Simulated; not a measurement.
# Tl2Bi2S4, r2SCAN: a self-consistent calculation at fixed positions

Program: an electronic-structure code (development build), plane waves with its own PAW datasets. The cell is strained, with displaced atoms. It was generated, and needn't be a real material. It carries a charge of +1 e.

## Input

Lengths are in Å, energies in eV and positions fractional. Keys for the starting density, mixing and convergence are left out.

```yaml
crystal:
  lattice:
    - [6.006233, 3.484097, -0.017613]
    - [-2.002634, 3.485061, 0.04109]
    - [1.949937, 1.215548, 7.143436]
  atoms:
    - { symbol: Tl, position: [0.003174, 0.522169, 0.500978], spin: 0.125 }
    - { symbol: Tl, position: [0.498579, 0.011045, 0.502177], spin: 0.125 }
    - { symbol: Bi, position: [0.987367, 0.004647, 0.995519], spin: 0.125 }
    - { symbol: Bi, position: [0.501219, 0.485856, 0.982946], spin: 0.125 }
    - { symbol: S, position: [0.225933, 0.525341, 0.817867], spin: 0.125 }
    - { symbol: S, position: [0.756709, 0.97055, 0.781712], spin: 0.125 }
    - { symbol: S, position: [0.25783, 0.9929, 0.230964], spin: 0.125 }
    - { symbol: S, position: [0.759768, 0.526744, 0.22467], spin: 0.125 }
kpoints:
  mp_grid: { grid: [3, 5, 3], shift: [0.0, 0.0, 0.0] }
magnetization:
  spin_polarized: true
scf:
  occupations: { method: fermi_dirac, width: 0.0455 }
hamiltonian:
  pseudopotentials: { kind: paw }
  xc: r2scan
basis:
  ecutwfc: 500
total_charge: 1.0
```

## Result

- Free energy: -51374.0926 eV per cell, -6421.7616 eV per atom (its zero depends on the PAW datasets)
- Energy extrapolated to zero smearing: -51374.0759 eV per cell
- Valence electrons: 79
- k-points at the start of the run: 23
- Spin: collinear, with every site's spin moment under 0.01 μB

Electrons near each atom are the smooth valence density's integral over a sphere (radii in Å: Tl 1.40, Bi 1.40, S 1.32). The spheres may overlap, only waves up to 11 Å⁻¹ are summed, and the values aren't ionic charges.

| Atom | Electrons |
|---|---|
| Tl 1 | 11.12 |
| Tl 2 | 11.12 |
| Bi 3 | 12.66 |
| Bi 4 | 12.60 |
| S 5 | 5.33 |
| S 6 | 5.28 |
| S 7 | 5.17 |
| S 8 | 5.22 |

Long-wave Fourier components of the smooth valence density, as the integral over the cell of the density times exp(-iG·r), in electrons:

| h k l | d, Å | Re | Im |
|---|---|---|---|
| 0 0 1 | 7.148 | 7.82 | 1.41 |
| 1 0 0 | 6.616 | 1.02 | 0.82 |
| 1 0 1 | 5.815 | -0.04 | 0.30 |
| 1 0 -1 | 4.254 | 0.70 | 0.70 |
| 0 1 0 | 4.019 | 0.09 | 1.54 |
| 1 0 2 | 3.641 | 1.10 | -1.20 |
| 0 0 2 | 3.574 | 22.5 | 4.06 |
| 0 1 1 | 3.534 | -1.12 | -1.65 |
| 0 1 -1 | 3.473 | -0.53 | -0.67 |
| 1 -1 0 | 3.438 | 1.79 | -1.62 |
| 1 1 0 | 3.431 | 0.91 | 2.91 |
| 2 0 1 | 3.424 | 0.34 | 2.87 |
| 1 1 1 | 3.329 | 20.3 | 1.79 |
| 2 0 0 | 3.308 | 20.3 | 1.09 |

This state isn't known to be the ground state.
